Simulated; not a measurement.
# Ru6As4Dy, r2SCAN: a self-consistent calculation at fixed positions

Program: an electronic-structure code (development build), plane waves with its own PAW datasets. The cell is a known structure type with other elements put in, then strained and with its atoms displaced. It was generated, and needn't be a real material.

## Input

Lengths are in Å, energies in eV and positions fractional. Keys for the starting density, mixing and convergence are left out.

```yaml
crystal:
  lattice:
    - [7.469145, 0.022918, 0.007595]
    - [-3.714724, 6.391121, -0.03832]
    - [0.003956, -0.020767, 3.875255]
  atoms:
    - { symbol: Ru, position: [0.202203, 0.817421, 0.494572] }
    - { symbol: Ru, position: [0.651214, 0.846687, 0.476979] }
    - { symbol: Ru, position: [0.225384, 0.395833, 0.539576] }
    - { symbol: As, position: [0.817839, 0.192686, 0.491646] }
    - { symbol: As, position: [0.3849, 0.210973, 0.513635] }
    - { symbol: As, position: [0.770587, 0.635033, 0.507917] }
    - { symbol: As, position: [0.34603, 0.688881, 0.998149] }
    - { symbol: Dy, position: [0.987918, 0.994215, 0.978667] }
    - { symbol: Ru, position: [0.575735, 0.478768, 0.022321] }
    - { symbol: Ru, position: [0.941378, 0.447298, 0.107031] }
    - { symbol: Ru, position: [0.541259, 0.048517, 0.973926] }
kpoints:
  mp_grid: { grid: [3, 3, 5], shift: [0.5, 0.0, 0.5] }
magnetization:
  spin_polarized: false
scf:
  occupations: { method: fermi_dirac }
  lower_state_search: standard
hamiltonian:
  pseudopotentials: { kind: paw }
  xc: r2scan
basis:
  ecutwfc: 500
```

## Result

- Free energy: -65417.1403 eV per cell, -5947.0128 eV per atom (its zero depends on the PAW datasets)
- Energy extrapolated to zero smearing: -65416.8981 eV per cell
- Valence electrons: 176
- k-points at the start of the run: 23
- Spin: not polarised

Electrons near each atom are the smooth valence density's integral over a sphere (radii in Å: Ru 1.40, As 1.40, Dy 1.40). The spheres may overlap, only waves up to 11 Å⁻¹ are summed, and the values aren't ionic charges.

| Atom | Electrons |
|---|---|
| Ru 1 | 15.08 |
| Ru 2 | 15.67 |
| Ru 3 | 15.25 |
| As 4 | 14.79 |
| As 5 | 14.52 |
| As 6 | 14.84 |
| As 7 | 14.44 |
| Dy 8 | 17.86 |
| Ru 9 | 15.30 |
| Ru 10 | 15.16 |
| Ru 11 | 15.21 |

Long-wave Fourier components of the smooth valence density, as its integral over the cell times exp(-iG·r), in electrons:

| h k l | d, Å | Re | Im |
|---|---|---|---|
| 1 0 0 | 6.469 | -7.84 | 6.24 |
| 1 -1 0 | 6.434 | -0.01 | 6.51 |
| 0 1 0 | 6.402 | 0.43 | 2.71 |
| 0 0 1 | 3.875 | -10.9 | -3.18 |
| 2 -1 0 | 3.735 | -0.79 | 10.0 |
| 1 1 0 | 3.716 | 1.91 | -0.28 |
| 1 -2 0 | 3.696 | -3.17 | 3.85 |
| 0 1 -1 | 3.331 | -1.57 | -4.17 |
| 1 -1 1 | 3.330 | -8.23 | 8.42 |
| 1 0 -1 | 3.330 | -7.59 | 5.54 |
| 1 0 1 | 3.319 | 5.74 | -3.43 |
| 1 -1 -1 | 3.309 | -6.89 | -6.71 |
| 0 1 1 | 3.299 | 0.75 | 11.3 |
| 2 0 0 | 3.235 | -5.78 | 7.51 |

This state isn't known to be the ground state.
